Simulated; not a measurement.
# S8Au4Tl2Ta2, r2SCAN: a self-consistent calculation at fixed positions

Program: an electronic-structure code (development build), plane waves with its own PAW datasets. The cell is a known structure type with other elements put in, at an estimated volume. It was generated, and needn't be a real material.

## Input

Lengths are in Å, energies in eV and positions fractional. Keys for the starting density, mixing and convergence are left out.

```yaml
crystal:
  lattice:
    - [5.700201, 0.0, 0.0]
    - [2.8501, -9.336233, 0.0]
    - [0.0, 0.0, -7.624006]
  atoms:
    - { symbol: S, position: [0.862, 0.78, 0.0018] }
    - { symbol: S, position: [0.862, 0.78, 0.4982] }
    - { symbol: S, position: [0.642, 0.22, 0.9982] }
    - { symbol: S, position: [0.642, 0.22, 0.5018] }
    - { symbol: S, position: [0.458, 0.588, 0.75] }
    - { symbol: S, position: [0.046, 0.412, 0.25] }
    - { symbol: S, position: [0.269, 0.992, 0.75] }
    - { symbol: S, position: [0.261, 0.008, 0.25] }
    - { symbol: Au, position: [0.1096, 0.7828, 0.75] }
    - { symbol: Au, position: [0.8924, 0.2172, 0.25] }
    - { symbol: Au, position: [0.534, 0.0, 0.0] }
    - { symbol: Au, position: [0.534, 0.0, 0.5] }
    - { symbol: Tl, position: [0.0762, 0.3636, 0.75] }
    - { symbol: Tl, position: [0.4398, 0.6364, 0.25] }
    - { symbol: Ta, position: [0.6124, 0.7732, 0.75] }
    - { symbol: Ta, position: [0.3856, 0.2268, 0.25] }
kpoints:
  mp_grid: { grid: [4, 2, 3], shift: [0.5, 0.5, 0.0] }
magnetization:
  spin_polarized: false
scf:
  occupations: { method: gaussian, width: 0.0127 }
  lower_state_search: "off"
hamiltonian:
  pseudopotentials: { kind: paw }
  xc: r2scan
basis:
  ecutwfc: 500
```

## Result

- Free energy: -102713.3739 eV per cell, -6419.5859 eV per atom (its zero depends on the PAW datasets)
- Energy extrapolated to zero smearing: -102713.3739 eV per cell
- Valence electrons: 176
- k-points at the start of the run: 8
- Spin: not polarised

Electrons near each atom are the smooth valence density's integral over a sphere (radii in Å: S 1.32, Au 1.40, Tl 1.40, Ta 1.40). The spheres may overlap, only waves up to 11 Å⁻¹ are summed, and the values aren't ionic charges.

| Atom | Electrons |
|---|---|
| S 1 | 5.48 |
| S 2 | 5.48 |
| S 3 | 5.48 |
| S 4 | 5.48 |
| S 5 | 5.55 |
| S 6 | 5.55 |
| S 7 | 5.50 |
| S 8 | 5.50 |
| Au 9 | 18.19 |
| Au 10 | 18.19 |
| Au 11 | 18.12 |
| Au 12 | 18.12 |
| Tl 13 | 11.08 |
| Tl 14 | 11.07 |
| Ta 15 | 11.44 |
| Ta 16 | 11.44 |

Long-wave Fourier components of the smooth valence density, as its integral over the cell times exp(-iG·r), in electrons:

| h k l | d, Å | Re | Im |
|---|---|---|---|
| 0 1 0 | 9.336 | 36.9 | 0.00 |
| 0 1 1 | 5.905 | -42.6 | 0.00 |
| 0 1 -1 | 5.905 | 42.6 | 0.00 |
| 1 0 0 | 5.452 | -23.1 | 0.71 |
| 1 1 0 | 5.452 | -23.1 | 0.71 |
| 0 2 0 | 4.668 | -21.7 | 0.00 |
| 1 0 1 | 4.435 | 7.68 | 8.36 |
| 1 0 -1 | 4.435 | -7.68 | -8.36 |
| 1 1 1 | 4.435 | -7.68 | -8.36 |
| 1 1 -1 | 4.435 | 7.68 | 8.36 |
| 1 -1 0 | 4.204 | -32.3 | 14.1 |
| 1 2 0 | 4.204 | -32.3 | 14.1 |
| 0 2 1 | 3.981 | -27.5 | 0.00 |
| 0 2 -1 | 3.981 | 27.5 | 0.00 |

This state isn't known to be the ground state.
